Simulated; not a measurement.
# Pb2Ti2O6, PBE +U: a self-consistent calculation at fixed positions

Program: an electronic-structure code (development build), plane waves with its own PAW datasets. The cell matches entry 2107530 of the Crystallography Open Database, at 1.048 times its volume per atom.

## Input

Lengths are in Å, energies in eV and positions fractional. Keys for the starting density, mixing and convergence are left out.

```yaml
crystal:
  lattice:
    - [4.0261165, 0.0, 4.0261165]
    - [0.0, 4.0261165, 0.0]
    - [4.0261165, 0.0, -4.0261165]
  atoms:
    - { symbol: Pb, position: [0.0, 0.0, 0.0] }
    - { symbol: Pb, position: [0.5, 0.0, 0.5] }
    - { symbol: Ti, position: [0.0, 0.5, 0.5] }
    - { symbol: Ti, position: [0.5, 0.5, 0.0] }
    - { symbol: O, position: [0.25, 0.5, 0.75] }
    - { symbol: O, position: [0.75, 0.5, 0.25] }
    - { symbol: O, position: [0.0, 0.0, 0.5] }
    - { symbol: O, position: [0.5, 0.0, 0.0] }
    - { symbol: O, position: [0.25, 0.5, 0.25] }
    - { symbol: O, position: [0.75, 0.5, 0.75] }
kpoints:
  mp_grid: { grid: [3, 5, 3], shift: [0.0, 0.5, 0.0] }
magnetization:
  spin_polarized: false
scf:
  occupations: { method: fermi_dirac }
hamiltonian:
  pseudopotentials: { kind: paw }
  xc: pbe
  hubbard:
    projectors: all-electron-ortho-atomic
    sites: [{ species: Ti, l: d, u_eff: 4.99 }]
basis:
  ecutwfc: 420
```

## Result

- Free energy: -32216.2367 eV per cell, -3221.6237 eV per atom (its zero depends on the PAW datasets)
- Energy extrapolated to zero smearing: -32216.2367 eV per cell
- Valence electrons: 88
- k-points at the start of the run: 9
- Spin: not polarised

Electrons near each atom are the smooth valence density's integral over a sphere (radii in Å: Pb 1.40, Ti 1.40, O 0.95). The spheres may overlap, only waves up to 11 Å⁻¹ are summed, and the values aren't ionic charges.

| Atom | Electrons |
|---|---|
| Pb 1 | 11.76 |
| Pb 2 | 11.76 |
| Ti 3 | 11.42 |
| Ti 4 | 11.42 |
| O 5 | 5.68 |
| O 6 | 5.68 |
| O 7 | 5.68 |
| O 8 | 5.68 |
| O 9 | 5.68 |
| O 10 | 5.68 |

Eigenvalues of the Hubbard occupation matrices (for one spin):

- Ti 3 3d: 0.15 0.15 0.15 0.29 0.29
- Ti 4 3d: 0.15 0.15 0.15 0.29 0.29

Long-wave Fourier components of the smooth valence density, as its integral over the cell times exp(-iG·r), in electrons:

| h k l | d, Å | Re | Im |
|---|---|---|---|
| 0 1 0 | 4.026 | -8.55 | 0.00 |
| 1 0 1 | 4.026 | -8.54 | 0.00 |
| 1 0 -1 | 4.026 | -8.54 | 0.00 |
| 0 0 2 | 2.847 | 18.8 | 0.00 |
| 1 1 1 | 2.847 | 18.8 | 0.00 |
| 1 1 -1 | 2.847 | 18.8 | 0.00 |
| 1 -1 1 | 2.847 | 18.8 | 0.00 |
| 1 -1 -1 | 2.847 | 18.8 | 0.00 |
| 2 0 0 | 2.847 | 18.8 | 0.00 |
| 0 1 2 | 2.325 | 21.6 | 0.00 |
| 0 1 -2 | 2.325 | 21.6 | 0.00 |
| 2 1 0 | 2.325 | 21.6 | 0.00 |
| 2 -1 0 | 2.325 | 21.6 | 0.00 |
| 0 2 0 | 2.013 | 36.6 | 0.00 |

This state isn't known to be the ground state.
